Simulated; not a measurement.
# IrSe, PBEsol: a self-consistent calculation at fixed positions

Program: an electronic-structure code (development build), plane waves with its own PAW datasets. The cell is a known structure type with other elements put in, then strained and with its atoms displaced. It was generated, and needn't be a real material.

## Input

Lengths are in Å, energies in eV and positions fractional. Keys for the starting density, mixing and convergence are left out.

```yaml
crystal:
  lattice:
    - [-0.012942, 2.810065, 2.833559]
    - [2.807622, 0.00732, 2.813298]
    - [2.762715, 2.744896, 0.052227]
  atoms:
    - { symbol: Ir, position: [0.956965, 0.01369, 0.992694] }
    - { symbol: Se, position: [0.471116, 0.45774, 0.558449] }
kpoints:
  mp_grid: { grid: [6, 6, 6], shift: [0.5, 0.0, 0.0] }
magnetization:
  spin_polarized: false
scf:
  occupations: { method: fermi_dirac, width: 0.0663 }
  lower_state_search: "off"
hamiltonian:
  pseudopotentials: { kind: paw }
  xc: pbesol
basis:
  ecutwfc: 420
```

## Result

- Free energy: -17221.4340 eV per cell, -8610.7170 eV per atom (its zero depends on the PAW datasets)
- Energy extrapolated to zero smearing: -17221.4127 eV per cell
- Valence electrons: 33
- k-points at the start of the run: 108
- Spin: not polarised

Electrons near each atom are the smooth valence density's integral over a sphere (radii in Å: Ir 1.40, Se 1.40). The spheres may overlap, only waves up to 11 Å⁻¹ are summed, and the values aren't ionic charges.

| Atom | Electrons |
|---|---|
| Ir 1 | 15.63 |
| Se 2 | 14.84 |

Long-wave Fourier components of the smooth valence density, as its integral over the cell times exp(-iG·r), in electrons:

| h k l | d, Å | Re | Im |
|---|---|---|---|
| 1 0 0 | 3.257 | -0.82 | 0.84 |
| 1 1 1 | 3.236 | -0.88 | 1.56 |
| 0 1 0 | 3.225 | -0.29 | -3.92 |
| 0 0 1 | 3.156 | 0.02 | 4.53 |
| 1 1 0 | 2.796 | 18.3 | 6.10 |
| 0 1 1 | 2.791 | 19.3 | -1.40 |
| 1 0 1 | 2.773 | 18.7 | 1.00 |
| 2 1 1 | 1.995 | 12.5 | 4.77 |
| 1 -1 0 | 1.988 | 13.0 | 1.36 |
| 1 2 1 | 1.987 | 12.9 | 3.42 |
| 1 0 -1 | 1.964 | 11.9 | 5.20 |
| 1 1 2 | 1.947 | 12.5 | -0.63 |
| 0 1 -1 | 1.944 | 11.5 | 3.72 |
| 2 2 1 | 1.699 | -1.97 | -1.58 |

This state isn't known to be the ground state.
